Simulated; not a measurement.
# PtC6N6K2As, a composed functional: a self-consistent calculation at fixed positions

Program: an electronic-structure code (development build), plane waves with its own PAW datasets. The cell is a crystal's, with a point defect. It was generated, and needn't be a real material.

## Input

Lengths are in Å, energies in eV and positions fractional. Keys for the starting density, mixing and convergence are left out.

```yaml
crystal:
  lattice:
    - [3.746061, 6.524365, 0.056901]
    - [-3.616425, 6.449519, -0.081976]
    - [0.125135, -0.013044, 6.773818]
  atoms:
    - { symbol: Pt, position: [0.999738, 0.999322, 0.005479] }
    - { symbol: C, position: [0.223483, 0.002368, 0.177134] }
    - { symbol: C, position: [0.777949, 0.221938, 0.172816] }
    - { symbol: C, position: [0.001047, 0.777036, 0.17454] }
    - { symbol: C, position: [0.774445, 0.002324, 0.825072] }
    - { symbol: C, position: [0.002751, 0.220315, 0.828675] }
    - { symbol: C, position: [0.21971, 0.7778, 0.826056] }
    - { symbol: "N", position: [0.343364, 0.002621, 0.276213] }
    - { symbol: "N", position: [0.654461, 0.344397, 0.276485] }
    - { symbol: "N", position: [0.997366, 0.656511, 0.275594] }
    - { symbol: "N", position: [0.649367, 0.007205, 0.727943] }
    - { symbol: "N", position: [0.998629, 0.346971, 0.721678] }
    - { symbol: "N", position: [0.347447, 0.651916, 0.725744] }
    - { symbol: K, position: [0.331547, 0.332165, 0.496] }
    - { symbol: K, position: [0.668289, 0.668348, 0.498086] }
    - { symbol: As, position: [0.923593, 0.967684, 0.436319] }
kpoints:
  mp_grid: { grid: [3, 3, 3], shift: [0.0, 0.5, 0.5] }
magnetization:
  spin_polarized: false
scf:
  occupations: { method: fermi_dirac }
  lower_state_search: "off"
hamiltonian:
  pseudopotentials: { kind: paw }
  xc: { exchange: { rpbe: 0.76, slater: 0.24 }, correlation: pbe }
basis:
  ecutwfc: 420
```

## Result

- Free energy: -24102.3005 eV per cell, -1506.3938 eV per atom (its zero depends on the PAW datasets)
- Energy extrapolated to zero smearing: -24102.1971 eV per cell
- Valence electrons: 105
- k-points at the start of the run: 14
- Spin: not polarised

Electrons near each atom are the smooth valence density's integral over a sphere (radii in Å: Pt 1.40, C 1.06, N 1.02, K 1.40, As 1.40). The spheres may overlap, only waves up to 11 Å⁻¹ are summed, and the values aren't ionic charges.

| Atom | Electrons |
|---|---|
| Pt 1 | 17.76 |
| C 2 | 4.75 |
| C 3 | 4.91 |
| C 4 | 4.83 |
| C 5 | 4.70 |
| C 6 | 4.54 |
| C 7 | 4.80 |
| N 8 | 5.37 |
| N 9 | 5.40 |
| N 10 | 5.35 |
| N 11 | 5.34 |
| N 12 | 5.22 |
| N 13 | 5.36 |
| K 14 | 7.82 |
| K 15 | 7.82 |
| As 16 | 13.89 |

Long-wave Fourier components of the smooth valence density, as its integral over the cell times exp(-iG·r), in electrons:

| h k l | d, Å | Re | Im |
|---|---|---|---|
| 0 0 1 | 6.770 | -6.81 | -6.15 |
| 1 1 0 | 6.486 | 26.5 | 8.74 |
| 1 0 0 | 6.456 | 28.2 | 6.16 |
| 0 1 0 | 6.345 | 29.7 | 2.44 |
| 1 0 1 | 4.745 | 17.0 | -10.1 |
| 0 1 -1 | 4.711 | 12.9 | 3.07 |
| 1 1 -1 | 4.694 | 13.5 | -3.01 |
| 1 1 1 | 4.673 | 19.3 | -11.0 |
| 1 0 -1 | 4.603 | 12.4 | -0.29 |
| 0 1 1 | 4.552 | 14.5 | -7.53 |
| 2 1 0 | 3.761 | 14.1 | 10.3 |
| 1 2 0 | 3.695 | 16.8 | 9.06 |
| 1 -1 0 | 3.679 | 20.4 | 2.70 |
| 0 0 2 | 3.385 | 0.84 | 7.62 |

This state isn't known to be the ground state.
